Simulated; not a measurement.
# Cu4Cl4O2, PBE: a self-consistent calculation at fixed positions

Program: an electronic-structure code (development build), plane waves with its own PAW datasets. The cell matches entry 9004694 of the Crystallography Open Database, at 1.005 times its volume per atom. It carries a charge of +1 e.

## Input

Lengths are in Å, energies in eV and positions fractional. Keys for the starting density, mixing and convergence are left out.

```yaml
crystal:
  lattice:
    - [0.0, 4.80698936, 4.8586311]
    - [3.74119603, 0.0, 4.8586311]
    - [3.74119603, 4.80698936, 0.0]
  atoms:
    - { symbol: Cu, position: [0.5, 0.5, 0.5], spin: 1.0 }
    - { symbol: Cu, position: [0.5, 0.5, 0.0], spin: 1.0 }
    - { symbol: Cu, position: [0.0, 0.5, 0.5], spin: 1.0 }
    - { symbol: Cu, position: [0.5, 0.0, 0.5], spin: 1.0 }
    - { symbol: Cl, position: [0.32431, 0.32431, 0.92569] }
    - { symbol: Cl, position: [0.92569, 0.92569, 0.32431] }
    - { symbol: Cl, position: [0.67569, 0.67569, 0.07431] }
    - { symbol: Cl, position: [0.07431, 0.07431, 0.67569] }
    - { symbol: O, position: [0.625, 0.625, 0.625] }
    - { symbol: O, position: [0.375, 0.375, 0.375] }
kpoints:
  mp_grid: { grid: [4, 4, 4], shift: [0.0, 0.5, 0.5] }
magnetization:
  spin_polarized: true
scf:
  occupations: { method: fermi_dirac }
hamiltonian:
  pseudopotentials: { kind: paw }
  xc: pbe
total_charge: 1
basis:
  ecutwfc: 420
```

## Result

- Free energy: -31959.8390 eV per cell, -3195.9839 eV per atom (its zero depends on the PAW datasets)
- Energy extrapolated to zero smearing: -31959.7636 eV per cell
- Valence electrons: 115
- k-points at the start of the run: 32 (the crystal's symmetry wasn't imposed)
- Spin: collinear
- Total spin moment of the cell: about 0.0 μB

Electrons near each atom are the smooth valence density's integral over a sphere (radii in Å: Cu 1.40, Cl 1.28, O 0.95). The spheres may overlap, only waves up to 11 Å⁻¹ are summed, and the values aren't ionic charges. The spin moments are the program's own, from other spheres that don't overlap.

| Atom | Electrons | Spin moment, μB |
|---|---|---|
| Cu 1 | 18.69 | 0.26 |
| Cu 2 | 18.69 | 0.26 |
| Cu 3 | 18.69 | -0.26 |
| Cu 4 | 18.69 | -0.26 |
| Cl 5 | 6.15 | 0.07 |
| Cl 6 | 6.15 | -0.07 |
| Cl 7 | 6.15 | 0.07 |
| Cl 8 | 6.15 | -0.07 |
| O 9 | 5.60 | 0.00 |
| O 10 | 5.60 | 0.00 |

Long-wave Fourier components of the smooth valence density, as the integral over the cell of the density times exp(-iG·r), in electrons:

| h k l | d, Å | Re | Im |
|---|---|---|---|
| 1 1 1 | 5.046 | 36.6 | 0.00 |
| 0 0 1 | 5.046 | -36.6 | 0.00 |
| 0 1 0 | 5.046 | -36.6 | 0.00 |
| 1 0 0 | 5.046 | -36.6 | 0.00 |
| 0 1 -1 | 3.417 | -3.73 | 0.00 |
| 2 1 1 | 3.417 | 3.73 | 0.00 |
| 1 2 1 | 2.964 | 2.25 | 0.00 |
| 1 0 -1 | 2.964 | -2.25 | 0.00 |
| 1 1 2 | 2.952 | -22.2 | 0.00 |
| 1 -1 0 | 2.952 | 22.2 | 0.00 |
| 1 1 -1 | 2.840 | 14.9 | 0.00 |
| 1 2 0 | 2.840 | -14.9 | 0.00 |
| 2 2 1 | 2.840 | -14.9 | 0.00 |
| 2 1 0 | 2.840 | -14.9 | 0.00 |

This state isn't known to be the ground state.
